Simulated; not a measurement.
# Fe2Rb2Se4, r2SCAN +U with spin-orbit coupling: a self-consistent calculation at fixed positions

Program: an electronic-structure code (development build), plane waves with its own PAW datasets. The cell is a known structure type with other elements put in, then strained and with its atoms displaced. It was generated, and needn't be a real material.

## Input

Lengths are in Å, energies in eV and positions fractional. Keys for the starting density, mixing and convergence are left out.

```yaml
crystal:
  lattice:
    - [3.783205, 6.213671, 0.08682]
    - [3.580339, -6.088151, -0.115912]
    - [2.123783, -0.051947, -5.274801]
  atoms:
    - { symbol: Fe, position: [0.991822, 0.003741, 0.751543], spin: 4, spin_axis: [0.37348, -0.00914, -0.92759] }
    - { symbol: Fe, position: [0.997577, 0.972422, 0.295141], spin: -4, spin_axis: [0.37348, -0.00914, -0.92759] }
    - { symbol: Rb, position: [0.356347, 0.661278, 0.733267] }
    - { symbol: Rb, position: [0.672005, 0.3891, 0.220537] }
    - { symbol: Se, position: [0.295793, 0.039018, 0.913215] }
    - { symbol: Se, position: [0.926651, 0.719011, 0.581574] }
    - { symbol: Se, position: [0.663803, 0.906082, 0.107712] }
    - { symbol: Se, position: [0.085426, 0.301344, 0.42089] }
kpoints:
  mp_grid: { grid: [3, 3, 4], shift: [0.5, 0.5, 0.5] }
magnetization:
  noncollinear: true
  spin_orbit: true
scf:
  occupations: { method: gaussian, width: 0.0247 }
hamiltonian:
  pseudopotentials: { kind: paw_fr }
  xc: r2scan
  hubbard:
    projectors: all-electron-ortho-atomic
    sites: [{ species: Fe, l: d, u_eff: 6.57 }]
basis:
  ecutwfc: 500
```

## Result

- Free energy: -37415.8439 eV per cell, -4676.9805 eV per atom (its zero depends on the PAW datasets)
- Energy extrapolated to zero smearing: -37415.8439 eV per cell
- Valence electrons: 114
- k-points at the start of the run: 36
- Spin: spinor wavefunctions
- Total spin moment of the cell: about (0.0, 0.0, 0.0) μB

Electrons near each atom are the smooth valence density's integral over a sphere (radii in Å: Fe 1.40, Rb 1.40, Se 1.40). The spheres may overlap, only waves up to 11 Å⁻¹ are summed, and the values aren't ionic charges. The spin moments are the program's own, under a smooth weight round each atom that overlaps its neighbours', so an atom can show some of a neighbour's spin and they needn't add up to the total.

| Atom | Electrons | Spin moment (x, y, z), μB |
|---|---|---|
| Fe 1 | 15.54 | 1.30, -0.03, -3.23 |
| Fe 2 | 15.94 | -1.26, 0.03, 3.12 |
| Rb 3 | 7.46 | 0.00, 0.00, 0.00 |
| Rb 4 | 7.45 | 0.00, 0.00, 0.00 |
| Se 5 | 15.02 | 0.03, 0.00, -0.09 |
| Se 6 | 15.74 | -0.08, 0.01, 0.19 |
| Se 7 | 14.97 | -0.03, 0.00, 0.08 |
| Se 8 | 15.21 | 0.03, 0.00, -0.07 |

Eigenvalues of the Hubbard occupation matrices (spin and orbital together):

- Fe 1 3d: 0.05 0.07 0.15 0.23 0.76 0.98 0.99 0.99 1.00 1.00
- Fe 2 3d: 0.05 0.07 0.21 0.30 0.74 0.97 0.99 0.99 1.00 1.00

Long-wave Fourier components of the smooth valence density, as the integral over the cell of the density times exp(-iG·r), in electrons:

| h k l | d, Å | Re | Im |
|---|---|---|---|
| 1 -1 0 | 6.146 | 31.8 | -1.22 |
| 1 0 0 | 6.073 | 34.8 | -0.80 |
| 0 1 0 | 5.853 | 37.8 | 8.53 |
| 0 0 1 | 5.264 | -4.88 | -0.72 |
| 1 0 1 | 4.813 | -15.9 | 2.63 |
| 0 1 1 | 4.812 | 9.13 | 3.57 |
| 1 -1 -1 | 4.066 | -22.0 | -1.75 |
| 1 -1 1 | 3.934 | 4.40 | -2.64 |
| 2 -1 0 | 3.581 | 28.0 | -2.44 |
| 1 1 1 | 3.534 | -1.49 | -1.72 |
| 1 0 -1 | 3.466 | -43.8 | -2.06 |
| 1 -2 0 | 3.446 | 17.7 | -5.02 |
| 1 1 0 | 3.408 | 0.49 | -3.21 |
| 0 1 -1 | 3.383 | 29.1 | -1.38 |

This state isn't known to be the ground state.
